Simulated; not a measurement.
# Cd4Se4, PBE: a self-consistent calculation at fixed positions

Program: an electronic-structure code (development build), plane waves with its own PAW datasets. The cell is strained, with displaced atoms. It was generated, and needn't be a real material.

## Input

Lengths are in Å, energies in eV and positions fractional. Keys for the starting density, mixing and convergence are left out.

```yaml
crystal:
  lattice:
    - [6.548197, 3.680169, -0.085783]
    - [-2.237956, 3.775818, 0.057732]
    - [4.275928, -0.006629, 6.9275]
  atoms:
    - { symbol: Cd, position: [0.162545, 0.494583, 0.994719] }
    - { symbol: Cd, position: [0.676165, 0.001998, 0.002809] }
    - { symbol: Cd, position: [0.079755, 0.209266, 0.485217] }
    - { symbol: Cd, position: [0.545541, 0.772972, 0.502457] }
    - { symbol: Se, position: [0.491064, 0.146755, 0.374802] }
    - { symbol: Se, position: [0.009292, 0.672094, 0.355789] }
    - { symbol: Se, position: [0.399414, 0.923973, 0.868662] }
    - { symbol: Se, position: [0.899205, 0.44469, 0.904629] }
kpoints:
  mp_grid: { grid: [3, 4, 3], shift: [0.0, 0.5, 0.5] }
magnetization:
  spin_polarized: false
scf:
  occupations: { method: fermi_dirac }
  lower_state_search: "off"
hamiltonian:
  pseudopotentials: { kind: paw }
  xc: pbe
basis:
  ecutwfc: 420
```

## Result

- Free energy: -54897.8749 eV per cell, -6862.2344 eV per atom (its zero depends on the PAW datasets)
- Energy extrapolated to zero smearing: -54897.8748 eV per cell
- Valence electrons: 144
- k-points at the start of the run: 18
- Spin: not polarised

Electrons near each atom are the smooth valence density's integral over a sphere (radii in Å: Cd 1.40, Se 1.40). The spheres may overlap, only waves up to 11 Å⁻¹ are summed, and the values aren't ionic charges.

| Atom | Electrons |
|---|---|
| Cd 1 | 18.87 |
| Cd 2 | 18.72 |
| Cd 3 | 18.68 |
| Cd 4 | 18.85 |
| Se 5 | 15.22 |
| Se 6 | 15.11 |
| Se 7 | 15.06 |
| Se 8 | 15.13 |

Long-wave Fourier components of the smooth valence density, as its integral over the cell times exp(-iG·r), in electrons:

| h k l | d, Å | Re | Im |
|---|---|---|---|
| 0 0 1 | 6.996 | 2.76 | -4.04 |
| 1 0 0 | 6.679 | -0.14 | -4.51 |
| 1 0 1 | 6.555 | 6.05 | 2.21 |
| 0 1 0 | 4.218 | 7.41 | 2.29 |
| 0 1 -1 | 4.155 | -8.48 | -0.20 |
| 1 0 -1 | 4.003 | 5.04 | 9.68 |
| 1 0 2 | 3.922 | 5.99 | 3.93 |
| 1 -1 1 | 3.825 | -48.4 | 3.61 |
| 2 0 1 | 3.754 | -64.0 | -1.18 |
| 1 1 0 | 3.751 | -50.7 | -2.88 |
| 0 0 2 | 3.498 | 59.0 | 49.3 |
| 1 -1 0 | 3.406 | -37.5 | 25.4 |
| 2 0 0 | 3.339 | 34.8 | -21.9 |
| 1 1 1 | 3.321 | 21.2 | 25.6 |

This state isn't known to be the ground state.
